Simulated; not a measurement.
# NiZn, a composed functional: a self-consistent calculation at fixed positions

Program: an electronic-structure code (development build), plane waves with its own PAW datasets. The cell is a known structure type with other elements put in, at an estimated volume. It was generated, and needn't be a real material.

## Input

Lengths are in Å, energies in eV and positions fractional. Keys for the starting density, mixing and convergence are left out.

```yaml
crystal:
  lattice:
    - [2.945727, 0.0, 0.0]
    - [0.0, 2.945727, 0.0]
    - [0.0, 0.0, 2.945727]
  atoms:
    - { symbol: Ni, position: [0.0, 0.0, 0.0] }
    - { symbol: Zn, position: [0.5, 0.5, 0.5] }
kpoints:
  mp_grid: { grid: [4, 4, 4], shift: [0, 0, 0] }
magnetization:
  spin_polarized: false
scf:
  occupations: { method: fermi_dirac }
hamiltonian:
  pseudopotentials: { kind: paw }
  xc:
    exchange: pbe
    correlation: pbe
    exx: { coeff: 0.197, omega: 0.158 }
basis:
  ecutwfc: 420
```

## Result

The hybrid ran on the mesh above. Its free energy and density were then corrected to a 6×6×6 mesh, by adding the change that a PBE run showed between the two meshes.

- Free energy: -9157.3950 eV per cell, -4578.6975 eV per atom (its zero depends on the PAW datasets)
- Valence electrons: 30
- k-points at the start of the run: 10
- Spin: not polarised

Electrons near each atom are the smooth valence density's integral over a sphere (radii in Å: Ni 1.38, Zn 1.40). The spheres may overlap, only waves up to 11 Å⁻¹ are summed, and the values aren't ionic charges.

| Atom | Electrons |
|---|---|
| Ni 1 | 17.82 |
| Zn 2 | 11.64 |

Long-wave Fourier components of the smooth valence density, as its integral over the cell times exp(-iG·r), in electrons:

| h k l | d, Å | Re | Im |
|---|---|---|---|
| 0 0 1 | 2.946 | 5.19 | 0.00 |
| 0 1 0 | 2.946 | 5.19 | 0.00 |
| 1 0 0 | 2.946 | 5.19 | 0.00 |
| 0 1 1 | 2.083 | 17.5 | 0.00 |
| 0 1 -1 | 2.083 | 17.5 | 0.00 |
| 1 0 1 | 2.083 | 17.5 | 0.00 |
| 1 0 -1 | 2.083 | 17.5 | 0.00 |
| 1 1 0 | 2.083 | 17.5 | 0.00 |
| 1 -1 0 | 2.083 | 17.5 | 0.00 |
| 1 1 1 | 1.701 | 3.53 | 0.00 |
| 1 1 -1 | 1.701 | 3.53 | 0.00 |
| 1 -1 1 | 1.701 | 3.53 | 0.00 |
| 1 -1 -1 | 1.701 | 3.53 | 0.00 |
| 0 0 2 | 1.473 | 12.5 | 0.00 |

This state isn't known to be the ground state.
